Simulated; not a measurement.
# Ga2Cr2, PBEsol: a self-consistent calculation at fixed positions

Program: an electronic-structure code (development build), plane waves with its own PAW datasets. The cell is a known structure type with other elements put in, at an estimated volume. It was generated, and needn't be a real material.

## Input

Lengths are in Å, energies in eV and positions fractional. Keys for the starting density, mixing and convergence are left out.

```yaml
crystal:
  lattice:
    - [3.326305, 0.0, 0.0]
    - [-1.663153, 2.880669, 0.0]
    - [0.0, 0.0, 5.418727]
  atoms:
    - { symbol: Ga, position: [0.6667, 0.3333, 0.0] }
    - { symbol: Ga, position: [0.3334, 0.6667, 0.5] }
    - { symbol: Cr, position: [0.6667, 0.3333, 0.377] }
    - { symbol: Cr, position: [0.3334, 0.6667, 0.877] }
kpoints:
  mp_grid: { grid: [6, 6, 4], shift: [0.0, 0.0, 0.0] }
magnetization:
  spin_polarized: false
scf:
  occupations: { method: fermi_dirac }
  lower_state_search: "off"
hamiltonian:
  pseudopotentials: { kind: paw }
  xc: pbesol
basis:
  ecutwfc: 420
```

## Result

- Free energy: -14173.1516 eV per cell, -3543.2879 eV per atom (its zero depends on the PAW datasets)
- Energy extrapolated to zero smearing: -14173.0640 eV per cell
- Valence electrons: 54
- k-points at the start of the run: 39
- Spin: not polarised

Electrons near each atom are the smooth valence density's integral over a sphere (radii in Å: Ga 1.40, Cr 1.40). The spheres may overlap, only waves up to 11 Å⁻¹ are summed, and the values aren't ionic charges.

| Atom | Electrons |
|---|---|
| Ga 1 | 13.71 |
| Ga 2 | 13.71 |
| Cr 3 | 14.63 |
| Cr 4 | 14.63 |

Long-wave Fourier components of the smooth valence density, as its integral over the cell times exp(-iG·r), in electrons:

| h k l | d, Å | Re | Im |
|---|---|---|---|
| 0 1 0 | 2.881 | -18.0 | 0.00 |
| 1 0 0 | 2.881 | -18.1 | 0.01 |
| 1 -1 0 | 2.881 | -18.1 | 0.01 |
| 0 0 2 | 2.709 | 17.6 | 17.5 |
| 0 1 1 | 2.544 | -10.1 | -3.90 |
| 0 1 -1 | 2.544 | 10.1 | -3.90 |
| 1 0 1 | 2.544 | 10.1 | 3.89 |
| 1 0 -1 | 2.544 | -10.1 | 3.90 |
| 1 -1 1 | 2.544 | -10.1 | -3.89 |
| 1 -1 -1 | 2.544 | 10.1 | -3.90 |
| 0 1 2 | 1.974 | -6.98 | -6.57 |
| 0 1 -2 | 1.974 | -6.98 | 6.57 |
| 1 0 2 | 1.974 | -6.99 | -6.57 |
| 1 0 -2 | 1.974 | -6.98 | 6.58 |

This state isn't known to be the ground state.
